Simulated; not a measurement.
# Ca2Ti2Sn2O10, r2SCAN: a self-consistent calculation at fixed positions

Program: an electronic-structure code (development build), plane waves with its own PAW datasets. The cell is a known structure type with other elements put in, at an estimated volume. It was generated, and needn't be a real material.

## Input

Lengths are in Å, energies in eV and positions fractional. Keys for the starting density, mixing and convergence are left out.

```yaml
crystal:
  lattice:
    - [3.434338, 4.563514, 0.0]
    - [3.434338, -4.563514, 0.0]
    - [3.004714, 0.0, -6.777332]
  atoms:
    - { symbol: Ca, position: [0.1669, 0.8331, 0.25] }
    - { symbol: Ca, position: [0.8331, 0.1669, 0.75] }
    - { symbol: Ti, position: [0.5, 0.5, 0.0] }
    - { symbol: Ti, position: [0.5, 0.5, 0.5] }
    - { symbol: Sn, position: [0.1835, 0.8165, 0.75] }
    - { symbol: Sn, position: [0.8165, 0.1835, 0.25] }
    - { symbol: O, position: [0.5725, 0.4275, 0.75] }
    - { symbol: O, position: [0.4275, 0.5725, 0.25] }
    - { symbol: O, position: [0.2545, 0.1209, 0.5885] }
    - { symbol: O, position: [0.8791, 0.7455, 0.9115] }
    - { symbol: O, position: [0.7455, 0.8791, 0.4115] }
    - { symbol: O, position: [0.1209, 0.2545, 0.0885] }
    - { symbol: O, position: [0.3938, 0.813, 0.8814] }
    - { symbol: O, position: [0.187, 0.6062, 0.6186] }
    - { symbol: O, position: [0.6062, 0.187, 0.1186] }
    - { symbol: O, position: [0.813, 0.3938, 0.3814] }
kpoints:
  mp_grid: { grid: [4, 4, 3], shift: [0.5, 0.5, 0.0] }
magnetization:
  spin_polarized: false
scf:
  occupations: { method: fermi_dirac, width: 0.1445 }
  lower_state_search: "off"
hamiltonian:
  pseudopotentials: { kind: paw }
  xc: r2scan
basis:
  ecutwfc: 500
```

## Result

- Free energy: -26423.8897 eV per cell, -1651.4931 eV per atom (its zero depends on the PAW datasets)
- Energy extrapolated to zero smearing: -26423.8896 eV per cell
- Valence electrons: 132
- k-points at the start of the run: 16
- Spin: not polarised

Electrons near each atom are the smooth valence density's integral over a sphere (radii in Å: Ca 1.40, Ti 1.40, Sn 1.40, O 0.95). The spheres may overlap, only waves up to 11 Å⁻¹ are summed, and the values aren't ionic charges.

| Atom | Electrons |
|---|---|
| Ca 1 | 8.36 |
| Ca 2 | 8.36 |
| Ti 3 | 11.25 |
| Ti 4 | 11.25 |
| Sn 5 | 15.05 |
| Sn 6 | 15.05 |
| O 7 | 5.71 |
| O 8 | 5.71 |
| O 9 | 5.91 |
| O 10 | 5.91 |
| O 11 | 5.91 |
| O 12 | 5.91 |
| O 13 | 5.92 |
| O 14 | 5.92 |
| O 15 | 5.92 |
| O 16 | 5.92 |

Long-wave Fourier components of the smooth valence density, as its integral over the cell times exp(-iG·r), in electrons:

| h k l | d, Å | Re | Im |
|---|---|---|---|
| 0 1 0 | 5.173 | -9.21 | 0.00 |
| 1 0 0 | 5.173 | -9.21 | 0.00 |
| 0 1 1 | 4.994 | -12.8 | 0.00 |
| 1 0 1 | 4.994 | 12.8 | 0.00 |
| 1 -1 0 | 4.564 | -0.98 | 0.00 |
| 1 -1 1 | 3.785 | 12.1 | 0.00 |
| 1 -1 -1 | 3.785 | -12.1 | 0.00 |
| 0 1 -1 | 3.576 | 15.8 | 0.00 |
| 1 0 -1 | 3.576 | -15.8 | 0.00 |
| 0 1 2 | 3.403 | -35.1 | 0.00 |
| 1 0 2 | 3.403 | -35.1 | 0.00 |
| 0 0 2 | 3.389 | -14.1 | 0.00 |
| 1 1 0 | 3.140 | 43.8 | 0.00 |
| 1 1 2 | 2.983 | -21.8 | 0.00 |

This state isn't known to be the ground state.
